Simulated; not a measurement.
# Ca2V4Zn4, PBE: a self-consistent calculation at fixed positions

Program: an electronic-structure code (development build), plane waves with its own PAW datasets. The cell is a crystal's, with a point defect. It was generated, and needn't be a real material.

## Input

Lengths are in Å, energies in eV and positions fractional. Keys for the starting density, mixing and convergence are left out.

```yaml
crystal:
  lattice:
    - [6.139759, 3.45053, 0.071159]
    - [-2.092661, 3.530334, 0.037516]
    - [0.027362, 0.086262, 6.659078]
  atoms:
    - { symbol: Ca, position: [0.989307, 0.962304, 0.009821] }
    - { symbol: V, position: [0.488531, 0.506057, 0.002738] }
    - { symbol: Zn, position: [0.185598, 0.474115, 0.617576] }
    - { symbol: Zn, position: [0.668384, 0.022513, 0.630868] }
    - { symbol: Zn, position: [0.323401, 0.016882, 0.370584] }
    - { symbol: Zn, position: [0.838811, 0.516119, 0.360529] }
    - { symbol: Ca, position: [0.14739, 0.486469, 0.247389] }
    - { symbol: V, position: [0.70108, 0.021203, 0.266159] }
    - { symbol: V, position: [0.341848, 0.007339, 0.746174] }
    - { symbol: V, position: [0.854484, 0.469462, 0.761934] }
kpoints:
  mp_grid: { grid: [3, 5, 3], shift: [0.5, 0.0, 0.0] }
magnetization:
  spin_polarized: false
scf:
  occupations: { method: fermi_dirac }
  lower_state_search: "off"
hamiltonian:
  pseudopotentials: { kind: paw }
  xc: pbe
basis:
  ecutwfc: 420
```

## Result

- Free energy: -28546.8781 eV per cell, -2854.6878 eV per atom (its zero depends on the PAW datasets)
- Energy extrapolated to zero smearing: -28546.6344 eV per cell
- Valence electrons: 120
- k-points at the start of the run: 23
- Spin: not polarised

Electrons near each atom are the smooth valence density's integral over a sphere (radii in Å: Ca 1.40, V 1.40, Zn 1.40). The spheres may overlap, only waves up to 11 Å⁻¹ are summed, and the values aren't ionic charges.

| Atom | Electrons |
|---|---|
| Ca 1 | 8.75 |
| V 2 | 11.69 |
| Zn 3 | 11.50 |
| Zn 4 | 11.47 |
| Zn 5 | 11.39 |
| Zn 6 | 11.66 |
| Ca 7 | 9.01 |
| V 8 | 12.11 |
| V 9 | 12.05 |
| V 10 | 11.95 |

Long-wave Fourier components of the smooth valence density, as its integral over the cell times exp(-iG·r), in electrons:

| h k l | d, Å | Re | Im |
|---|---|---|---|
| 1 0 0 | 7.040 | -0.76 | 2.43 |
| 0 0 1 | 6.657 | -10.5 | 1.41 |
| 1 0 1 | 4.887 | 2.49 | -1.78 |
| 1 0 -1 | 4.788 | -6.38 | 3.96 |
| 0 1 0 | 4.102 | -0.04 | -5.33 |
| 1 -1 0 | 3.581 | -18.5 | -1.03 |
| 0 1 1 | 3.522 | -2.43 | 2.00 |
| 2 0 0 | 3.520 | -20.5 | 9.21 |
| 1 1 0 | 3.509 | -18.7 | 1.58 |
| 0 1 -1 | 3.464 | -7.34 | 5.72 |
| 0 0 2 | 3.329 | -19.5 | 1.41 |
| 1 -1 -1 | 3.162 | 20.6 | 3.30 |
| 1 -1 1 | 3.146 | 26.8 | -6.00 |
| 2 0 1 | 3.138 | 22.3 | 4.73 |

This state isn't known to be the ground state.
